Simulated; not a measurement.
# Ti4Ir4, r2SCAN with spin-orbit coupling: a self-consistent calculation at fixed positions

Program: an electronic-structure code (development build), plane waves with its own PAW datasets. The cell is strained, with displaced atoms. It was generated, and needn't be a real material.

## Input

Lengths are in Å, energies in eV and positions fractional. Keys for the starting density, mixing and convergence are left out.

```yaml
crystal:
  lattice:
    - [4.102178, 0.026298, -0.051369]
    - [-0.016803, 4.16822, 3.551479]
    - [-0.0694, -4.082284, 3.449058]
  atoms:
    - { symbol: Ti, position: [0.995815, 0.495104, 0.994493] }
    - { symbol: Ti, position: [0.05308, 0.000567, 0.519251] }
    - { symbol: Ti, position: [0.519937, 0.22999, 0.237477] }
    - { symbol: Ti, position: [0.465908, 0.747494, 0.753351] }
    - { symbol: Ir, position: [0.007601, 0.980714, 0.010896] }
    - { symbol: Ir, position: [0.992034, 0.501925, 0.483986] }
    - { symbol: Ir, position: [0.504808, 0.777301, 0.265929] }
    - { symbol: Ir, position: [0.530182, 0.247505, 0.753894] }
kpoints:
  mp_grid: { grid: [5, 4, 4], shift: [0.0, 0.5, 0.0] }
magnetization:
  noncollinear: true
  spin_orbit: true
scf:
  occupations: { method: gaussian, width: 0.0717 }
hamiltonian:
  pseudopotentials: { kind: paw_fr }
  xc: r2scan
basis:
  ecutwfc: 500
```

## Result

- Free energy: -57716.7706 eV per cell, -7214.5963 eV per atom (its zero depends on the PAW datasets)
- Energy extrapolated to zero smearing: -57716.7617 eV per cell
- Valence electrons: 116
- k-points at the start of the run: 40
- Spin: spinor wavefunctions, with every site's spin moment under 0.01 μB

Electrons near each atom are the smooth valence density's integral over a sphere (radii in Å: Ti 1.40, Ir 1.40). The spheres may overlap, only waves up to 11 Å⁻¹ are summed, and the values aren't ionic charges.

| Atom | Electrons |
|---|---|
| Ti 1 | 11.16 |
| Ti 2 | 11.29 |
| Ti 3 | 11.24 |
| Ti 4 | 11.23 |
| Ir 5 | 16.23 |
| Ir 6 | 16.13 |
| Ir 7 | 16.22 |
| Ir 8 | 16.18 |

Long-wave Fourier components of the smooth valence density, as the integral over the cell of the density times exp(-iG·r), in electrons:

| h k l | d, Å | Re | Im |
|---|---|---|---|
| 0 1 0 | 5.403 | 3.68 | 1.45 |
| 0 0 1 | 5.271 | 0.02 | -0.75 |
| 0 1 -1 | 4.124 | -0.21 | 1.10 |
| 1 0 0 | 4.101 | -0.01 | -0.70 |
| 0 1 1 | 3.499 | 12.7 | -2.71 |
| 1 -1 0 | 3.283 | -7.82 | -4.82 |
| 1 0 -1 | 3.281 | -0.70 | 2.20 |
| 1 1 0 | 3.250 | 1.04 | -2.39 |
| 1 0 1 | 3.195 | 1.76 | 1.31 |
| 1 1 -1 | 2.927 | 10.6 | -1.53 |
| 1 -1 1 | 2.889 | 10.5 | 0.35 |
| 0 2 0 | 2.701 | 0.47 | 3.16 |
| 1 -1 -1 | 2.695 | -0.03 | -0.91 |
| 0 0 2 | 2.636 | -0.20 | 0.87 |

This state isn't known to be the ground state.
